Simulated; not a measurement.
# Se8Hg2Sn2Ag3, PBE: a self-consistent calculation at fixed positions

Program: an electronic-structure code (development build), plane waves with its own PAW datasets. The cell is a crystal's, with a point defect. It was generated, and needn't be a real material.

## Input

Lengths are in Å, energies in eV and positions fractional. Keys for the starting density, mixing and convergence are left out.

```yaml
crystal:
  lattice:
    - [8.311024, -0.070376, -0.054752]
    - [-0.061052, 7.434112, 0.246544]
    - [-0.045233, 0.234791, 6.766958]
  atoms:
    - { symbol: Se, position: [0.991886, 0.634162, 0.16639] }
    - { symbol: Se, position: [0.509318, 0.389249, 0.63746] }
    - { symbol: Hg, position: [0.017254, 0.64737, 0.537074] }
    - { symbol: Hg, position: [0.506013, 0.350986, 0.049794] }
    - { symbol: Se, position: [0.275347, 0.186736, 0.163539] }
    - { symbol: Se, position: [0.244012, 0.845609, 0.643439] }
    - { symbol: Se, position: [0.747333, 0.182814, 0.132477] }
    - { symbol: Se, position: [0.760519, 0.829759, 0.629282] }
    - { symbol: Sn, position: [0.008835, 0.347705, 0.007422] }
    - { symbol: Sn, position: [0.512357, 0.679232, 0.569554] }
    - { symbol: Ag, position: [0.252482, 0.153291, 0.487306] }
    - { symbol: Ag, position: [0.244155, 0.859797, 0.045396] }
    - { symbol: Ag, position: [0.722743, 0.171204, 0.507611] }
    - { symbol: Se, position: [0.986194, 0.302984, 0.668203] }
    - { symbol: Se, position: [0.517971, 0.685228, 0.157892] }
kpoints:
  mp_grid: { grid: [2, 3, 3], shift: [0.5, 0.5, 0.5] }
magnetization:
  spin_polarized: false
scf:
  occupations: { method: fermi_dirac }
  lower_state_search: "off"
hamiltonian:
  pseudopotentials: { kind: paw }
  xc: pbe
total_charge: 1
basis:
  ecutwfc: 420
```

## Result

- Free energy: -106206.3759 eV per cell, -7080.4251 eV per atom (its zero depends on the PAW datasets)
- Energy extrapolated to zero smearing: -106206.2236 eV per cell
- Valence electrons: 252
- k-points at the start of the run: 9
- Spin: not polarised

Electrons near each atom are the smooth valence density's integral over a sphere (radii in Å: Se 1.40, Hg 1.40, Sn 1.40, Ag 1.40). The spheres may overlap, only waves up to 11 Å⁻¹ are summed, and the values aren't ionic charges.

| Atom | Electrons |
|---|---|
| Se 1 | 15.00 |
| Se 2 | 15.28 |
| Hg 3 | 18.67 |
| Hg 4 | 18.76 |
| Se 5 | 15.38 |
| Se 6 | 15.08 |
| Se 7 | 15.05 |
| Se 8 | 15.04 |
| Sn 9 | 12.37 |
| Sn 10 | 12.55 |
| Ag 11 | 18.25 |
| Ag 12 | 17.94 |
| Ag 13 | 18.04 |
| Se 14 | 15.11 |
| Se 15 | 14.83 |

Long-wave Fourier components of the smooth valence density, as its integral over the cell times exp(-iG·r), in electrons:

| h k l | d, Å | Re | Im |
|---|---|---|---|
| 1 0 0 | 8.310 | -3.81 | -14.2 |
| 0 1 0 | 7.420 | -9.44 | -16.1 |
| 0 0 1 | 6.755 | -20.2 | -4.60 |
| 1 -1 0 | 5.579 | -13.9 | -22.2 |
| 1 1 0 | 5.491 | 12.5 | -6.62 |
| 1 0 -1 | 5.274 | -1.03 | -20.8 |
| 1 0 1 | 5.210 | -14.7 | -5.37 |
| 0 1 1 | 5.172 | -19.0 | -12.0 |
| 0 1 -1 | 4.835 | -1.03 | -8.54 |
| 1 -1 -1 | 4.433 | 3.05 | -7.24 |
| 1 1 1 | 4.351 | 19.1 | -2.12 |
| 1 -1 1 | 4.182 | -19.5 | -1.45 |
| 1 1 -1 | 4.176 | 8.70 | -17.7 |
| 2 0 0 | 4.155 | 5.64 | -9.37 |

This state isn't known to be the ground state.
